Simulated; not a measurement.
# Ag2AsKO4, revPBE with spin-orbit coupling: a self-consistent calculation at fixed positions

Program: an electronic-structure code (development build), plane waves with its own PAW datasets. The cell is strained, with displaced atoms. It was generated, and needn't be a real material.

## Input

Lengths are in Å, energies in eV and positions fractional. Keys for the starting density, mixing and convergence are left out.

```yaml
crystal:
  lattice:
    - [-2.897493, 2.952614, 3.488525]
    - [2.937693, -2.926225, 3.500037]
    - [2.871088, 2.89982, -3.466526]
  atoms:
    - { symbol: Ag, position: [0.232441, 0.76114, 0.476181] }
    - { symbol: Ag, position: [0.76875, 0.219087, 0.493601] }
    - { symbol: As, position: [0.996648, 0.021262, 0.023748] }
    - { symbol: K, position: [0.517927, 0.513501, 0.973844] }
    - { symbol: O, position: [0.036805, 0.736518, 0.991513] }
    - { symbol: O, position: [0.307957, 0.318793, 0.350568] }
    - { symbol: O, position: [0.663353, 0.038994, 0.995607] }
    - { symbol: O, position: [0.94304, 0.967875, 0.650746] }
kpoints:
  mp_grid: { grid: [4, 4, 5], shift: [0.5, 0.5, 0.0] }
magnetization:
  noncollinear: true
  spin_orbit: true
scf:
  occupations: { method: cold, width: 0.0137 }
hamiltonian:
  pseudopotentials: { kind: paw_fr }
  xc: revpbe
total_charge: -1
basis:
  ecutwfc: 420
```

## Result

- Free energy: -23858.8809 eV per cell, -2982.3601 eV per atom (its zero depends on the PAW datasets)
- Energy extrapolated to zero smearing: -23858.8808 eV per cell
- Valence electrons: 87
- k-points at the start of the run: 40
- Spin: spinor wavefunctions, with every site's spin moment under 0.01 μB

Electrons near each atom are the smooth valence density's integral over a sphere (radii in Å: Ag 1.40, As 1.40, K 1.40, O 0.95). The spheres may overlap, only waves up to 11 Å⁻¹ are summed, and the values aren't ionic charges.

| Atom | Electrons |
|---|---|
| Ag 1 | 18.09 |
| Ag 2 | 18.23 |
| As 3 | 17.16 |
| K 4 | 7.93 |
| O 5 | 5.98 |
| O 6 | 5.79 |
| O 7 | 5.74 |
| O 8 | 5.76 |

Long-wave Fourier components of the smooth valence density, as its integral over the cell times exp(-iG·r), in electrons:

| h k l | d, Å | Re | Im |
|---|---|---|---|
| 1 0 0 | 4.503 | 14.5 | 1.22 |
| 0 1 0 | 4.492 | 17.1 | -0.53 |
| 0 1 -1 | 4.470 | 7.77 | 2.08 |
| 1 0 -1 | 4.442 | 9.80 | 3.43 |
| 1 -1 0 | 4.141 | -6.51 | 3.41 |
| 0 0 1 | 4.104 | -8.11 | -3.09 |
| 1 1 -1 | 3.494 | -13.2 | -0.82 |
| 1 -1 1 | 2.926 | 28.5 | -0.43 |
| 1 -1 -1 | 2.904 | 28.6 | -3.43 |
| 1 1 0 | 2.678 | 36.6 | 12.7 |
| 0 2 -1 | 2.674 | 32.9 | -12.5 |
| 2 0 -1 | 2.667 | 37.3 | -16.2 |
| 1 1 -2 | 2.643 | 35.8 | 8.85 |
| 2 -1 0 | 2.457 | -3.85 | -6.32 |

This state isn't known to be the ground state.
